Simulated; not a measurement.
# GdN, a composed functional: a self-consistent calculation at fixed positions

Program: an electronic-structure code (development build), plane waves with its own PAW datasets. The cell is a known structure type with other elements put in, at an estimated volume. It was generated, and needn't be a real material.

## Input

Lengths are in Å, energies in eV and positions fractional. Keys for the starting density, mixing and convergence are left out.

```yaml
crystal:
  lattice:
    - [0.0, 2.542728, 2.542728]
    - [2.542728, 0.0, 2.542728]
    - [2.542728, 2.542728, 0.0]
  atoms:
    - { symbol: Gd, position: [0.0, 0.0, 0.0], spin: 7.0 }
    - { symbol: "N", position: [0.5, 0.5, 0.5] }
kpoints:
  mp_grid: { grid: [4, 4, 4], shift: [0, 0, 0] }
magnetization:
  spin_polarized: true
scf:
  occupations: { method: fermi_dirac }
hamiltonian:
  pseudopotentials: { kind: paw }
  xc: { preset: r2scan0, exx: 0.138 }
basis:
  ecutwfc: 500
```

## Result

The hybrid ran on the mesh above. Its free energy and density were then corrected to a 6×6×6 mesh, by adding the change that an r2SCAN run showed between the two meshes.

- Free energy: -9733.2183 eV per cell, -4866.6091 eV per atom (its zero depends on the PAW datasets)
- Valence electrons: 23
- k-points at the start of the run: 8
- Spin: collinear
- Total spin moment of the cell: about 7.0 μB

Electrons near each atom are the smooth valence density's integral over a sphere (radii in Å: Gd 1.40, N 1.02). The spheres may overlap, only waves up to 11 Å⁻¹ are summed, and the values aren't ionic charges. The spin moments are the program's own, from other spheres that don't overlap.

| Atom | Electrons | Spin moment, μB |
|---|---|---|
| Gd 1 | 15.68 | 6.97 |
| N 2 | 4.81 | -0.13 |

Long-wave Fourier components of the smooth valence density, as its integral over the cell times exp(-iG·r), in electrons:

| h k l | d, Å | Re | Im |
|---|---|---|---|
| 0 0 1 | 2.936 | 6.73 | 0.00 |
| 0 1 0 | 2.936 | 6.73 | 0.00 |
| 1 0 0 | 2.936 | 6.73 | 0.00 |
| 1 1 1 | 2.936 | 6.73 | 0.00 |
| 0 1 1 | 2.543 | 11.9 | 0.00 |
| 1 0 1 | 2.543 | 11.9 | 0.00 |
| 1 1 0 | 2.543 | 11.9 | 0.00 |
| 1 2 1 | 1.798 | 6.98 | 0.00 |
| 2 1 1 | 1.798 | 6.98 | 0.00 |
| 0 1 -1 | 1.798 | 6.98 | 0.00 |
| 1 0 -1 | 1.798 | 6.98 | 0.00 |
| 1 1 2 | 1.798 | 6.98 | 0.00 |
| 1 -1 0 | 1.798 | 6.98 | 0.00 |
| 0 1 2 | 1.533 | 2.83 | 0.00 |

This state isn't known to be the ground state.
